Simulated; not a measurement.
# V2Te2Co2, a composed functional: a self-consistent calculation at fixed positions

Program: an electronic-structure code (development build), plane waves with its own PAW datasets. The cell is a known structure type with other elements put in, at an estimated volume. It was generated, and needn't be a real material.

## Input

Lengths are in Å, energies in eV and positions fractional. Keys for the starting density, mixing and convergence are left out.

```yaml
crystal:
  lattice:
    - [5.112718, 0.0, 0.0]
    - [0.0, 4.926276, 0.0]
    - [0.0, 0.0, 8.623128]
  atoms:
    - { symbol: V, position: [0.0, 0.0, 0.5498] }
    - { symbol: V, position: [0.5, 0.5, 0.4502] }
    - { symbol: Te, position: [0.0, 0.0, 0.0127] }
    - { symbol: Te, position: [0.5, 0.5, 0.9873] }
    - { symbol: Co, position: [0.0, 0.5, 0.2725] }
    - { symbol: Co, position: [0.5, 0.0, 0.7275] }
kpoints:
  mp_grid: { grid: [2, 2, 1], shift: [0, 0, 0] }
magnetization:
  spin_polarized: false
scf:
  occupations: { method: fermi_dirac }
hamiltonian:
  pseudopotentials: { kind: paw }
  xc:
    exchange: pbe
    correlation: pbe
    exx: { coeff: 0.174, omega: 0.286 }
basis:
  ecutwfc: 420
```

## Result

The hybrid ran on the mesh above. Its free energy and density were then corrected to a 4×4×2 mesh, by adding the change that a PBE run showed between the two meshes.

- Free energy: -30022.6748 eV per cell, -5003.7791 eV per atom (its zero depends on the PAW datasets)
- Valence electrons: 92
- k-points at the start of the run: 4
- Spin: not polarised

Electrons near each atom are the smooth valence density's integral over a sphere (radii in Å: V 1.40, Te 1.40, Co 1.39). The spheres may overlap, only waves up to 11 Å⁻¹ are summed, and the values aren't ionic charges.

| Atom | Electrons |
|---|---|
| V 1 | 11.33 |
| V 2 | 11.33 |
| Te 3 | 13.81 |
| Te 4 | 13.81 |
| Co 5 | 15.88 |
| Co 6 | 15.88 |

Long-wave Fourier components of the smooth valence density, as its integral over the cell times exp(-iG·r), in electrons:

| h k l | d, Å | Re | Im |
|---|---|---|---|
| 0 0 1 | 8.623 | 1.87 | 0.00 |
| 1 0 1 | 4.398 | 0.00 | -24.6 |
| 1 0 -1 | 4.398 | 0.00 | 24.6 |
| 0 0 2 | 4.312 | 12.2 | 0.00 |
| 0 1 1 | 4.277 | 0.00 | 32.8 |
| 0 1 -1 | 4.277 | 0.00 | -32.8 |
| 1 1 0 | 3.547 | 12.3 | 0.00 |
| 1 -1 0 | 3.547 | 12.3 | 0.00 |
| 1 0 2 | 3.296 | 0.00 | -5.78 |
| 1 0 -2 | 3.296 | 0.00 | 5.78 |
| 1 1 1 | 3.281 | 7.28 | 0.00 |
| 1 1 -1 | 3.281 | 7.28 | 0.00 |
| 1 -1 1 | 3.281 | 7.28 | 0.00 |
| 1 -1 -1 | 3.281 | 7.28 | 0.00 |

This state isn't known to be the ground state.
